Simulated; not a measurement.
# Ti6C4Al2, BLYP: a self-consistent calculation at fixed positions

Program: an electronic-structure code (development build), plane waves with its own PAW datasets. The cell matches entry 7221324 of the Crystallography Open Database, at 1.041 times its volume per atom.

## Input

Lengths are in Å, energies in eV and positions fractional. Keys for the starting density, mixing and convergence are left out.

```yaml
crystal:
  lattice:
    - [1.556842, 2.696529, 0.0]
    - [-1.556842, 2.696529, 0.0]
    - [0.0, 0.0, 18.984146]
  atoms:
    - { symbol: Ti, position: [0.0, 0.0, 0.0] }
    - { symbol: Ti, position: [0.0, 0.0, 0.5] }
    - { symbol: C, position: [0.3333, 0.3334, 0.5701] }
    - { symbol: C, position: [0.6666, 0.6667, 0.0701] }
    - { symbol: C, position: [0.3333, 0.3334, 0.9299] }
    - { symbol: C, position: [0.6667, 0.6667, 0.4299] }
    - { symbol: Ti, position: [0.3333, 0.3334, 0.129] }
    - { symbol: Ti, position: [0.6666, 0.6667, 0.629] }
    - { symbol: Ti, position: [0.3333, 0.3334, 0.371] }
    - { symbol: Ti, position: [0.6667, 0.6667, 0.871] }
    - { symbol: Al, position: [0.0, 0.0, 0.25] }
    - { symbol: Al, position: [0.0, 0.0, 0.75] }
kpoints:
  mp_grid: { grid: [7, 7, 1], shift: [0.0, 0.0, 0.0] }
magnetization:
  spin_polarized: false
scf:
  occupations: { method: cold, width: 0.0103 }
  lower_state_search: "off"
hamiltonian:
  pseudopotentials: { kind: paw }
  xc: blyp
basis:
  ecutwfc: 420
```

## Result

- Free energy: -17132.7428 eV per cell, -1427.7286 eV per atom (its zero depends on the PAW datasets)
- Energy extrapolated to zero smearing: -17132.7426 eV per cell
- Valence electrons: 94
- k-points at the start of the run: 16
- Spin: not polarised

Electrons near each atom are the smooth valence density's integral over a sphere (radii in Å: Ti 1.40, C 1.06, Al 1.40). The spheres may overlap, only waves up to 11 Å⁻¹ are summed, and the values aren't ionic charges.

| Atom | Electrons |
|---|---|
| Ti 1 | 11.27 |
| Ti 2 | 11.27 |
| C 3 | 3.94 |
| C 4 | 3.94 |
| C 5 | 3.94 |
| C 6 | 3.94 |
| Ti 7 | 11.21 |
| Ti 8 | 11.21 |
| Ti 9 | 11.21 |
| Ti 10 | 11.21 |
| Al 11 | 2.07 |
| Al 12 | 2.07 |

Long-wave Fourier components of the smooth valence density, as its integral over the cell times exp(-iG·r), in electrons:

| h k l | d, Å | Re | Im |
|---|---|---|---|
| 0 0 2 | 9.492 | 24.9 | 0.00 |
| 0 0 4 | 4.746 | -18.3 | 0.00 |
| 0 0 6 | 3.164 | 9.36 | 0.00 |
| 0 1 0 | 2.696 | -3.63 | 0.01 |
| 1 1 0 | 2.696 | -3.62 | 0.00 |
| 1 0 0 | 2.696 | -3.62 | 0.00 |
| 0 1 1 | 2.670 | -13.4 | 0.00 |
| 0 1 -1 | 2.670 | 13.4 | 0.00 |
| 1 1 1 | 2.670 | 13.4 | 0.00 |
| 1 1 -1 | 2.670 | -13.4 | 0.00 |
| 1 0 1 | 2.670 | -13.4 | 0.00 |
| 1 0 -1 | 2.670 | 13.4 | 0.00 |
| 0 1 2 | 2.594 | 10.4 | 0.00 |
| 0 1 -2 | 2.594 | 10.4 | 0.00 |

This state isn't known to be the ground state.
